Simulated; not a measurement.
# Cu4N2, a composed functional: a self-consistent calculation at fixed positions

Program: an electronic-structure code (development build), plane waves with its own PAW datasets. The cell is a known structure type with other elements put in, at an estimated volume. It was generated, and needn't be a real material.

## Input

Lengths are in Å, energies in eV and positions fractional. Keys for the starting density, mixing and convergence are left out.

```yaml
crystal:
  lattice:
    - [0.0, 4.070886, 0.0]
    - [4.070886, 0.0, 0.0]
    - [2.035443, 2.035443, -4.329004]
  atoms:
    - { symbol: Cu, position: [0.39, 0.14, 0.72], spin: 1.0 }
    - { symbol: Cu, position: [0.14, 0.39, 0.22], spin: 1.0 }
    - { symbol: Cu, position: [0.61, 0.86, 0.28], spin: 1.0 }
    - { symbol: Cu, position: [0.86, 0.61, 0.78], spin: 1.0 }
    - { symbol: "N", position: [0.625, 0.375, 0.25] }
    - { symbol: "N", position: [0.375, 0.625, 0.75] }
kpoints:
  mp_grid: { grid: [3, 3, 3], shift: [0, 0, 0] }
magnetization:
  spin_polarized: true
scf:
  occupations: { method: fermi_dirac }
hamiltonian:
  pseudopotentials: { kind: paw }
  xc:
    exchange: pbe
    correlation: pbe
    exx: { coeff: 0.131, omega: 0.162 }
basis:
  ecutwfc: 420
```

## Result

The hybrid ran on the mesh above. Its free energy and density were then corrected to a 5×5×4 mesh, by adding the change that a PBE run showed between the two meshes.

- Free energy: -27262.2716 eV per cell, -4543.7119 eV per atom (its zero depends on the PAW datasets)
- Valence electrons: 86
- k-points at the start of the run: 6
- Spin: collinear, with every site's spin moment under 0.01 μB

Electrons near each atom are the smooth valence density's integral over a sphere (radii in Å: Cu 1.40, N 1.02). The spheres may overlap, only waves up to 11 Å⁻¹ are summed, and the values aren't ionic charges.

| Atom | Electrons |
|---|---|
| Cu 1 | 18.64 |
| Cu 2 | 18.64 |
| Cu 3 | 18.64 |
| Cu 4 | 18.64 |
| N 5 | 4.80 |
| N 6 | 4.80 |

Long-wave Fourier components of the smooth valence density, as its integral over the cell times exp(-iG·r), in electrons:

| h k l | d, Å | Re | Im |
|---|---|---|---|
| 0 1 0 | 3.684 | -9.66 | 0.00 |
| 0 1 1 | 3.684 | -9.66 | 0.00 |
| 1 0 0 | 3.684 | -9.66 | 0.00 |
| 1 0 1 | 3.684 | 9.66 | 0.00 |
| 1 1 0 | 2.397 | -45.5 | 0.00 |
| 1 1 2 | 2.397 | 45.5 | 0.00 |
| 1 -1 1 | 2.397 | 45.5 | 0.00 |
| 1 -1 -1 | 2.397 | -45.5 | 0.00 |
| 0 1 2 | 2.354 | -6.45 | 0.00 |
| 0 1 -1 | 2.354 | -6.45 | 0.00 |
| 1 0 2 | 2.354 | -6.45 | 0.00 |
| 1 0 -1 | 2.354 | 6.45 | 0.00 |
| 0 0 2 | 2.164 | -49.6 | 0.00 |
| 0 2 1 | 2.035 | 50.4 | 0.00 |

This state isn't known to be the ground state.
